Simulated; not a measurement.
# Se4In4, r2SCAN: a self-consistent calculation at fixed positions

Program: an electronic-structure code (development build), plane waves with its own PAW datasets. The cell is a slab in vacuum. It was generated, and needn't be a real material.

## Input

Lengths are in Å, energies in eV and positions fractional. Keys for the starting density, mixing and convergence are left out.

```yaml
crystal:
  lattice:
    - [8.748301, 0.0, 0.0]
    - [-0.88887, -3.858805, 0.0]
    - [0.0, 0.0, 22.06045219]
  atoms:
    - { symbol: Se, position: [0.864723, 0.729781, 0.38530489] }
    - { symbol: Se, position: [0.780518, 0.281706, 0.52383005] }
    - { symbol: Se, position: [0.454559, 0.132384, 0.40482085] }
    - { symbol: Se, position: [0.366219, 0.49234, 0.55903591] }
    - { symbol: In, position: [0.967615, 0.242321, 0.44010179] }
    - { symbol: In, position: [0.881077, 0.752174, 0.58670843] }
    - { symbol: In, position: [0.28797, 0.4221, 0.4494975] }
    - { symbol: In, position: [0.253587, 0.999012, 0.61469512] }
kpoints:
  mp_grid: { grid: [2, 5, 1], shift: [0.0, 0.5, 0.0] }
magnetization:
  spin_polarized: false
scf:
  occupations: { method: fermi_dirac }
  lower_state_search: "off"
hamiltonian:
  pseudopotentials: { kind: paw }
  xc: r2scan
efield:
  axis: 3
  dipole_correction: true
basis:
  ecutwfc: 500
```

## Result

- Free energy: -44359.3169 eV per cell, -5544.9146 eV per atom (its zero depends on the PAW datasets)
- Energy extrapolated to zero smearing: -44359.2444 eV per cell
- Valence electrons: 116
- k-points at the start of the run: 6
- Spin: not polarised

Electrons near each atom are the smooth valence density's integral over a sphere (radii in Å: Se 1.40, In 1.40). The spheres may overlap, only waves up to 11 Å⁻¹ are summed, and the values aren't ionic charges.

| Atom | Electrons |
|---|---|
| Se 1 | 15.06 |
| Se 2 | 15.18 |
| Se 3 | 15.03 |
| Se 4 | 15.23 |
| In 5 | 11.69 |
| In 6 | 11.46 |
| In 7 | 11.67 |
| In 8 | 11.48 |

Long-wave Fourier components of the smooth valence density, as its integral over the cell times exp(-iG·r), in electrons:

| h k l | d, Å | Re | Im |
|---|---|---|---|
| 0 0 1 | 22.061 | -100 | -4.99 |
| 0 0 2 | 11.030 | 60.0 | 7.41 |
| 1 0 0 | 8.525 | 5.54 | -2.32 |
| 1 0 1 | 7.952 | 3.66 | 0.90 |
| 1 0 -1 | 7.952 | -12.1 | 2.15 |
| 0 0 3 | 7.354 | -12.8 | -5.83 |
| 1 0 2 | 6.745 | -8.49 | 1.64 |
| 1 0 -2 | 6.745 | 11.0 | -0.54 |
| 1 0 3 | 5.568 | 4.86 | -4.87 |
| 1 0 -3 | 5.568 | -2.05 | -1.71 |
| 0 0 4 | 5.515 | -23.7 | 0.67 |
| 1 0 4 | 4.631 | 5.81 | 8.75 |
| 1 0 -4 | 4.631 | -9.67 | 3.51 |
| 0 0 5 | 4.412 | 39.7 | 5.94 |

This state isn't known to be the ground state.
